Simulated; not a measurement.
# P2O7Cu2, PBE +U: a self-consistent calculation at fixed positions

Program: an electronic-structure code (development build), plane waves with its own PAW datasets. The cell is a slab in vacuum. It was generated, and needn't be a real material.

## Input

Lengths are in Å, energies in eV and positions fractional. Keys for the starting density, mixing and convergence are left out.

```yaml
crystal:
  lattice:
    - [5.41645, 0.0, 0.0]
    - [-0.92512, -5.358868, 0.0]
    - [0.0, 0.0, 20.99858193]
  atoms:
    - { symbol: P, position: [0.214255, 0.210992, 0.40478924] }
    - { symbol: P, position: [0.988898, 0.996526, 0.57515476] }
    - { symbol: O, position: [0.210182, 0.220159, 0.59521076] }
    - { symbol: O, position: [0.101019, 0.407324, 0.44384937] }
    - { symbol: O, position: [0.794078, 0.106562, 0.53863866] }
    - { symbol: O, position: [0.103037, 0.802205, 0.53663818] }
    - { symbol: O, position: [0.403704, 0.101358, 0.44305126] }
    - { symbol: O, position: [0.537252, 0.541706, 0.54986582] }
    - { symbol: O, position: [0.659316, 0.666449, 0.43200261] }
    - { symbol: Cu, position: [0.782872, 0.417299, 0.49032703] }
    - { symbol: Cu, position: [0.412101, 0.796063, 0.4916895] }
kpoints:
  mp_grid: { grid: [4, 4, 1], shift: [0.5, 0.5, 0.0] }
magnetization:
  spin_polarized: true
scf:
  occupations: { method: fermi_dirac }
hamiltonian:
  pseudopotentials: { kind: paw }
  xc: pbe
  hubbard:
    projectors: all-electron-ortho-atomic
    sites: [{ species: Cu, l: d, u_eff: 3.46 }]
efield:
  axis: 3
  dipole_correction: true
basis:
  ecutwfc: 420
```

## Result

- Free energy: -18722.0927 eV per cell, -1702.0084 eV per atom (its zero depends on the PAW datasets)
- Energy extrapolated to zero smearing: -18722.0306 eV per cell
- Valence electrons: 90
- k-points at the start of the run: 8
- Spin: collinear
- Total spin moment of the cell: about 3.8 μB

Electrons near each atom are the smooth valence density's integral over a sphere (radii in Å: P 1.39, O 0.95, Cu 1.40). The spheres may overlap, only waves up to 11 Å⁻¹ are summed, and the values aren't ionic charges. The spin moments are the program's own, from other spheres that don't overlap.

| Atom | Electrons | Spin moment, μB |
|---|---|---|
| P 1 | 6.84 | 0.01 |
| P 2 | 7.94 | 0.00 |
| O 3 | 5.60 | 0.04 |
| O 4 | 5.80 | 0.06 |
| O 5 | 5.86 | 0.03 |
| O 6 | 5.83 | 0.04 |
| O 7 | 5.86 | 0.04 |
| O 8 | 5.30 | 1.04 |
| O 9 | 5.33 | 1.01 |
| Cu 10 | 18.63 | 0.56 |
| Cu 11 | 18.70 | 0.56 |

Long-wave Fourier components of the smooth valence density, as its integral over the cell times exp(-iG·r), in electrons:

| h k l | d, Å | Re | Im |
|---|---|---|---|
| 0 0 1 | 20.999 | -84.8 | -1.26 |
| 0 0 2 | 10.499 | 71.0 | 2.51 |
| 0 0 3 | 7.000 | -52.6 | -3.81 |
| 0 1 0 | 5.359 | -6.98 | 0.80 |
| 1 0 0 | 5.338 | -8.14 | 0.69 |
| 0 0 4 | 5.250 | 34.6 | 5.16 |
| 0 1 1 | 5.192 | 7.92 | 0.92 |
| 0 1 -1 | 5.192 | 6.68 | -5.38 |
| 1 0 1 | 5.173 | 8.99 | 1.20 |
| 1 0 -1 | 5.173 | 7.94 | -5.35 |
| 0 1 2 | 4.773 | -8.89 | 0.16 |
| 0 1 -2 | 4.773 | -7.18 | 11.5 |
| 1 0 2 | 4.758 | -9.94 | -0.28 |
| 1 0 -2 | 4.758 | -8.48 | 11.4 |

This state isn't known to be the ground state.
